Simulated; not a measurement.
# Ti6C6, a composed functional: a self-consistent calculation at fixed positions

Program: an electronic-structure code (development build), plane waves with its own PAW datasets. The cell is a slab in vacuum. It was generated, and needn't be a real material.

## Input

Lengths are in Å, energies in eV and positions fractional. Keys for the starting density, mixing and convergence are left out.

```yaml
crystal:
  lattice:
    - [4.337774, 0.0, 0.0]
    - [-0.015518, 3.094276, 0.0]
    - [0.0, 0.0, 19.036693]
  atoms:
    - { symbol: Ti, position: [0.757779, 0.696817, 0.046077], spin: 1.0 }
    - { symbol: Ti, position: [0.301483, 0.217538, 0.144805], spin: 1.0 }
    - { symbol: Ti, position: [0.780977, 0.746236, 0.200182], spin: 1.0 }
    - { symbol: Ti, position: [0.19841, 0.212242, 0.293361], spin: 1.0 }
    - { symbol: Ti, position: [0.744274, 0.710938, 0.363388], spin: 1.0 }
    - { symbol: Ti, position: [0.2242, 0.159581, 0.441907], spin: 1.0 }
    - { symbol: C, position: [0.215826, 0.720062, 0.053477] }
    - { symbol: C, position: [0.779235, 0.236642, 0.120172] }
    - { symbol: C, position: [0.237851, 0.684861, 0.212823] }
    - { symbol: C, position: [0.762963, 0.305523, 0.291912] }
    - { symbol: C, position: [0.188266, 0.754765, 0.366382] }
    - { symbol: C, position: [0.741261, 0.231132, 0.451655] }
kpoints:
  mp_grid: { grid: [4, 6, 1], shift: [0.0, 0.5, 0.0] }
magnetization:
  spin_polarized: true
scf:
  occupations: { method: fermi_dirac, width: 0.03 }
hamiltonian:
  pseudopotentials: { kind: paw }
  xc: { exchange: b88, correlation: lda }
basis:
  ecutwfc: 420
```

## Result

- Free energy: -16710.3122 eV per cell, -1392.5260 eV per atom (its zero depends on the PAW datasets)
- Energy extrapolated to zero smearing: -16710.3044 eV per cell
- Valence electrons: 96
- k-points at the start of the run: 12
- Spin: collinear, with every site's spin moment under 0.01 μB

Electrons near each atom are the smooth valence density's integral over a sphere (radii in Å: Ti 1.40, C 1.06). The spheres may overlap, only waves up to 11 Å⁻¹ are summed, and the values aren't ionic charges.

| Atom | Electrons |
|---|---|
| Ti 1 | 11.27 |
| Ti 2 | 11.57 |
| Ti 3 | 11.49 |
| Ti 4 | 11.84 |
| Ti 5 | 11.80 |
| Ti 6 | 11.30 |
| C 7 | 3.59 |
| C 8 | 3.99 |
| C 9 | 4.10 |
| C 10 | 4.08 |
| C 11 | 4.18 |
| C 12 | 3.60 |

Long-wave Fourier components of the smooth valence density, as its integral over the cell times exp(-iG·r), in electrons:

| h k l | d, Å | Re | Im |
|---|---|---|---|
| 0 0 1 | 19.037 | 0.34 | -64.3 |
| 0 0 2 | 9.518 | -6.19 | 0.76 |
| 0 0 3 | 6.346 | 0.98 | -19.3 |
| 0 0 4 | 4.759 | -6.48 | 1.62 |
| 1 0 0 | 4.338 | 6.33 | 1.10 |
| 1 0 1 | 4.229 | -2.80 | 2.50 |
| 1 0 -1 | 4.229 | -1.79 | 11.7 |
| 1 0 2 | 3.947 | 0.88 | 6.30 |
| 1 0 -2 | 3.947 | -4.43 | -1.19 |
| 0 0 5 | 3.807 | 4.01 | -5.80 |
| 1 0 3 | 3.581 | 5.26 | 8.59 |
| 1 0 -3 | 3.581 | 1.86 | 5.77 |
| 1 0 4 | 3.206 | 9.45 | -1.79 |
| 1 0 -4 | 3.206 | -3.02 | 2.05 |

This state isn't known to be the ground state.
